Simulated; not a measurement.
# PbBSc3Ag6Sb2, r2SCAN: a self-consistent calculation at fixed positions

Program: an electronic-structure code (development build), plane waves with its own PAW datasets. The cell is a stack of two films. It was generated, and needn't be a real material.

## Input

Lengths are in Å, energies in eV and positions fractional. Keys for the starting density, mixing and convergence are left out.

```yaml
crystal:
  lattice:
    - [4.544143, 0.057091, 0.079477]
    - [0.059442, 4.62578, -0.001707]
    - [0.192226, -0.003965, 11.615591]
  atoms:
    - { symbol: Pb, position: [0.45143, 0.681974, 0.291109] }
    - { symbol: B, position: [0.950378, 0.157503, 0.088707] }
    - { symbol: Sc, position: [0.482775, 0.18168, 0.083617] }
    - { symbol: Sc, position: [0.959646, 0.698652, 0.106373] }
    - { symbol: Sc, position: [0.939442, 0.168242, 0.287199] }
    - { symbol: Ag, position: [0.134478, 0.477753, 0.637288] }
    - { symbol: Ag, position: [0.130877, 0.485776, 0.909279] }
    - { symbol: Ag, position: [0.656901, 0.813574, 0.907491] }
    - { symbol: Ag, position: [0.675329, 0.870024, 0.614138] }
    - { symbol: Sb, position: [0.137669, 0.976349, 0.478702] }
    - { symbol: Sb, position: [0.637701, 0.315657, 0.757181] }
    - { symbol: Ag, position: [0.690518, 0.346726, 0.482385] }
    - { symbol: Ag, position: [0.168809, 0.011209, 0.769924] }
kpoints:
  mp_grid: { grid: [4, 4, 2], shift: [0.0, 0.5, 0.5] }
magnetization:
  spin_polarized: false
scf:
  occupations: { method: cold, width: 0.0902 }
  lower_state_search: "off"
hamiltonian:
  pseudopotentials: { kind: paw }
  xc: r2scan
basis:
  ecutwfc: 500
```

## Result

- Free energy: -77118.9522 eV per cell, -5932.2271 eV per atom (its zero depends on the PAW datasets)
- Energy extrapolated to zero smearing: -77118.9510 eV per cell
- Valence electrons: 194
- k-points at the start of the run: 16
- Spin: not polarised

Electrons near each atom are the smooth valence density's integral over a sphere (radii in Å: Pb 1.40, B 1.15, Sc 1.40, Ag 1.40, Sb 1.40). The spheres may overlap, only waves up to 11 Å⁻¹ are summed, and the values aren't ionic charges.

| Atom | Electrons |
|---|---|
| Pb 1 | 12.22 |
| B 2 | 2.94 |
| Sc 3 | 9.69 |
| Sc 4 | 9.80 |
| Sc 5 | 9.72 |
| Ag 6 | 18.24 |
| Ag 7 | 18.24 |
| Ag 8 | 18.22 |
| Ag 9 | 18.29 |
| Sb 10 | 13.36 |
| Sb 11 | 13.34 |
| Ag 12 | 18.25 |
| Ag 13 | 18.27 |

Long-wave Fourier components of the smooth valence density, as its integral over the cell times exp(-iG·r), in electrons:

| h k l | d, Å | Re | Im |
|---|---|---|---|
| 0 0 1 | 11.610 | -10.6 | 38.4 |
| 0 0 2 | 5.805 | 2.75 | 0.47 |
| 0 1 0 | 4.625 | 1.12 | 0.12 |
| 1 0 0 | 4.541 | 7.14 | 6.66 |
| 0 1 -1 | 4.298 | -3.98 | 11.4 |
| 0 1 1 | 4.294 | -4.90 | 11.3 |
| 1 0 1 | 4.279 | 6.10 | -3.12 |
| 1 0 -1 | 4.181 | -4.13 | -11.0 |
| 0 0 3 | 3.870 | -6.55 | 11.8 |
| 1 0 2 | 3.637 | 4.05 | 10.6 |
| 0 1 -2 | 3.620 | -5.56 | 4.10 |
| 0 1 2 | 3.615 | -7.54 | 1.87 |
| 1 0 -2 | 3.519 | -3.82 | 16.4 |
| 1 1 0 | 3.282 | -6.16 | 0.27 |

This state isn't known to be the ground state.
